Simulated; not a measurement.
# K2Sc2S4, PBE: a self-consistent calculation at fixed positions

Program: an electronic-structure code (development build), plane waves with its own PAW datasets. The cell is strained, with displaced atoms. It was generated, and needn't be a real material.

## Input

Lengths are in Å, energies in eV and positions fractional. Keys for the starting density, mixing and convergence are left out.

```yaml
crystal:
  lattice:
    - [5.667141, 3.266232, 0.039518]
    - [-1.877892, 3.246912, -0.009827]
    - [0.041298, -2.16232, 7.230469]
  atoms:
    - { symbol: K, position: [0.002763, 0.976691, 0.987014] }
    - { symbol: K, position: [0.470318, 0.535279, 0.980812] }
    - { symbol: Sc, position: [0.225826, 0.741813, 0.500365] }
    - { symbol: Sc, position: [0.77963, 0.236827, 0.526991] }
    - { symbol: S, position: [0.067266, 0.297557, 0.683638] }
    - { symbol: S, position: [0.58802, 0.845474, 0.676421] }
    - { symbol: S, position: [0.405363, 0.203869, 0.307477] }
    - { symbol: S, position: [0.928717, 0.707079, 0.28264] }
kpoints:
  mp_grid: { grid: [3, 5, 3], shift: [0.0, 0.5, 0.5] }
magnetization:
  spin_polarized: false
scf:
  occupations: { method: fermi_dirac }
  lower_state_search: "off"
hamiltonian:
  pseudopotentials: { kind: paw }
  xc: pbe
basis:
  ecutwfc: 420
```

## Result

- Free energy: -10967.1866 eV per cell, -1370.8983 eV per atom (its zero depends on the PAW datasets)
- Energy extrapolated to zero smearing: -10967.1865 eV per cell
- Valence electrons: 64
- k-points at the start of the run: 23
- Spin: not polarised

Electrons near each atom are the smooth valence density's integral over a sphere (radii in Å: K 1.40, Sc 1.40, S 1.32). The spheres may overlap, only waves up to 11 Å⁻¹ are summed, and the values aren't ionic charges.

| Atom | Electrons |
|---|---|
| K 1 | 7.92 |
| K 2 | 7.88 |
| Sc 3 | 9.68 |
| Sc 4 | 9.92 |
| S 5 | 5.71 |
| S 6 | 5.44 |
| S 7 | 5.34 |
| S 8 | 5.42 |

Long-wave Fourier components of the smooth valence density, as its integral over the cell times exp(-iG·r), in electrons:

| h k l | d, Å | Re | Im |
|---|---|---|---|
| 0 0 1 | 7.232 | -11.1 | 2.54 |
| 1 0 0 | 6.479 | 3.92 | -1.63 |
| 1 0 -1 | 5.193 | 0.09 | -0.90 |
| 1 0 1 | 4.526 | -4.24 | -1.16 |
| 0 1 -1 | 3.635 | -2.42 | 1.91 |
| 0 1 0 | 3.626 | 1.38 | 1.67 |
| 0 0 2 | 3.616 | 14.9 | -1.77 |
| 1 0 -2 | 3.360 | -2.04 | -0.15 |
| 2 0 0 | 3.240 | 4.41 | 2.42 |
| 1 1 -1 | 3.215 | -6.44 | -1.86 |
| 1 -1 0 | 3.215 | -1.09 | 2.59 |
| 1 -1 1 | 3.127 | 11.1 | -1.95 |
| 2 0 -1 | 3.121 | 11.7 | 1.77 |
| 1 1 0 | 3.116 | 14.6 | 1.80 |

This state isn't known to be the ground state.
